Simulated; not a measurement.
# SeSn6Co6, r2SCAN: a self-consistent calculation at fixed positions

Program: an electronic-structure code (development build), plane waves with its own PAW datasets. The cell is a known structure type with other elements put in, at an estimated volume. It was generated, and needn't be a real material.

## Input

Lengths are in Å, energies in eV and positions fractional. Keys for the starting density, mixing and convergence are left out.

```yaml
crystal:
  lattice:
    - [2.736184, 4.73921, 0.0]
    - [-2.736184, 4.73921, 0.0]
    - [0.0, 0.0, 8.928966]
  atoms:
    - { symbol: Se, position: [0.0, 0.0, 0.0] }
    - { symbol: Sn, position: [0.3333, 0.3334, 0.5] }
    - { symbol: Sn, position: [0.6666, 0.6667, 0.5] }
    - { symbol: Sn, position: [0.3333, 0.3334, 0.0] }
    - { symbol: Sn, position: [0.6666, 0.6667, 0.0] }
    - { symbol: Sn, position: [0.0, 0.0, 0.6624] }
    - { symbol: Sn, position: [0.0, 0.0, 0.3376] }
    - { symbol: Co, position: [0.5, 0.5, 0.7525] }
    - { symbol: Co, position: [0.5, 0.0, 0.7525] }
    - { symbol: Co, position: [0.0, 0.5, 0.7525] }
    - { symbol: Co, position: [0.0, 0.5, 0.2475] }
    - { symbol: Co, position: [0.5, 0.0, 0.2475] }
    - { symbol: Co, position: [0.5, 0.5, 0.2475] }
kpoints:
  mp_grid: { grid: [4, 4, 2], shift: [0.0, 0.0, 0.0] }
magnetization:
  spin_polarized: false
scf:
  occupations: { method: fermi_dirac }
  lower_state_search: "off"
hamiltonian:
  pseudopotentials: { kind: paw }
  xc: r2scan
basis:
  ecutwfc: 500
```

## Result

- Free energy: -72494.3075 eV per cell, -5576.4852 eV per atom (its zero depends on the PAW datasets)
- Energy extrapolated to zero smearing: -72494.0537 eV per cell
- Valence electrons: 202
- k-points at the start of the run: 14
- Spin: not polarised

Electrons near each atom are the smooth valence density's integral over a sphere (radii in Å: Se 1.40, Sn 1.40, Co 1.39). The spheres may overlap, only waves up to 11 Å⁻¹ are summed, and the values aren't ionic charges.

| Atom | Electrons |
|---|---|
| Se 1 | 14.88 |
| Sn 2 | 12.28 |
| Sn 3 | 12.28 |
| Sn 4 | 12.31 |
| Sn 5 | 12.31 |
| Sn 6 | 12.22 |
| Sn 7 | 12.22 |
| Co 8 | 16.58 |
| Co 9 | 16.58 |
| Co 10 | 16.58 |
| Co 11 | 16.58 |
| Co 12 | 16.58 |
| Co 13 | 16.58 |

Long-wave Fourier components of the smooth valence density, as its integral over the cell times exp(-iG·r), in electrons:

| h k l | d, Å | Re | Im |
|---|---|---|---|
| 0 0 1 | 8.929 | 3.19 | 0.00 |
| 1 1 0 | 4.739 | -16.4 | 0.00 |
| 0 1 0 | 4.739 | -16.4 | 0.01 |
| 1 0 0 | 4.739 | -16.4 | -0.01 |
| 0 0 2 | 4.465 | -42.4 | 0.00 |
| 1 1 1 | 4.186 | 1.73 | 0.00 |
| 1 1 -1 | 4.186 | 1.73 | 0.00 |
| 0 1 1 | 4.186 | 1.73 | 0.00 |
| 0 1 -1 | 4.186 | 1.73 | 0.00 |
| 1 0 1 | 4.186 | 1.73 | 0.00 |
| 1 0 -1 | 4.186 | 1.73 | 0.00 |
| 1 1 2 | 3.250 | 12.5 | 0.00 |
| 1 1 -2 | 3.250 | 12.5 | 0.00 |
| 0 1 2 | 3.250 | 12.5 | 0.01 |

This state isn't known to be the ground state.
